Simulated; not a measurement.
# V2Ca6N6, r2SCAN: a self-consistent calculation at fixed positions

Program: an electronic-structure code (development build), plane waves with its own PAW datasets. The cell matches entry 1005057 of the Crystallography Open Database, at 0.999 times its volume per atom.

## Input

Lengths are in Å, energies in eV and positions fractional. Keys for the starting density, mixing and convergence are left out.

```yaml
crystal:
  lattice:
    - [6.71514857, 0.0, 0.0]
    - [0.0, 5.06260419, 0.0]
    - [1.29569277, 0.0, 6.59201252]
  atoms:
    - { symbol: V, position: [0.8028, 0.25, 0.3028] }
    - { symbol: V, position: [0.1972, 0.75, 0.6972] }
    - { symbol: Ca, position: [0.3915, 0.25, 0.8915] }
    - { symbol: Ca, position: [0.6085, 0.75, 0.1085] }
    - { symbol: Ca, position: [0.9021, 0.25, 0.8297] }
    - { symbol: Ca, position: [0.0979, 0.75, 0.1703] }
    - { symbol: Ca, position: [0.3298, 0.25, 0.4022] }
    - { symbol: Ca, position: [0.6702, 0.75, 0.5978] }
    - { symbol: "N", position: [0.6268, 0.25, 0.1271] }
    - { symbol: "N", position: [0.3732, 0.75, 0.8729] }
    - { symbol: "N", position: [0.318, 0.75, 0.4315] }
    - { symbol: "N", position: [0.682, 0.25, 0.5685] }
    - { symbol: "N", position: [0.9317, 0.75, 0.8159] }
    - { symbol: "N", position: [0.0683, 0.25, 0.1841] }
kpoints:
  mp_grid: { grid: [3, 4, 3], shift: [0.0, 0.0, 0.0] }
magnetization:
  spin_polarized: false
scf:
  occupations: { method: fermi_dirac }
  lower_state_search: "off"
hamiltonian:
  pseudopotentials: { kind: paw }
  xc: r2scan
basis:
  ecutwfc: 500
```

## Result

- Free energy: -19090.7248 eV per cell, -1363.6232 eV per atom (its zero depends on the PAW datasets)
- Energy extrapolated to zero smearing: -19090.7232 eV per cell
- Valence electrons: 116
- k-points at the start of the run: 15
- Spin: not polarised

Electrons near each atom are the smooth valence density's integral over a sphere (radii in Å: V 1.40, Ca 1.40, N 1.02). The spheres may overlap, only waves up to 11 Å⁻¹ are summed, and the values aren't ionic charges.

| Atom | Electrons |
|---|---|
| V 1 | 13.43 |
| V 2 | 13.43 |
| Ca 3 | 8.55 |
| Ca 4 | 8.55 |
| Ca 5 | 8.55 |
| Ca 6 | 8.55 |
| Ca 7 | 8.55 |
| Ca 8 | 8.55 |
| N 9 | 4.93 |
| N 10 | 4.93 |
| N 11 | 4.87 |
| N 12 | 4.87 |
| N 13 | 4.88 |
| N 14 | 4.88 |

Long-wave Fourier components of the smooth valence density, as the integral over the cell of the density times exp(-iG·r), in electrons:

| h k l | d, Å | Re | Im |
|---|---|---|---|
| 0 0 1 | 6.592 | 1.71 | 0.00 |
| 1 0 0 | 6.589 | -1.86 | 0.00 |
| 1 0 1 | 5.187 | 10.6 | 0.00 |
| 1 0 -1 | 4.267 | -4.47 | 0.00 |
| 0 1 1 | 4.015 | -16.0 | 0.00 |
| 0 1 -1 | 4.015 | 16.0 | 0.00 |
| 1 1 0 | 4.014 | 16.0 | 0.00 |
| 1 -1 0 | 4.014 | -16.0 | 0.00 |
| 1 1 1 | 3.623 | -6.38 | 0.00 |
| 1 -1 1 | 3.623 | 6.38 | 0.00 |
| 0 0 2 | 3.296 | -14.4 | 0.00 |
| 2 0 0 | 3.295 | -14.2 | 0.00 |
| 1 1 -1 | 3.263 | 0.07 | 0.00 |
| 1 -1 -1 | 3.263 | -0.07 | 0.00 |

This state isn't known to be the ground state.
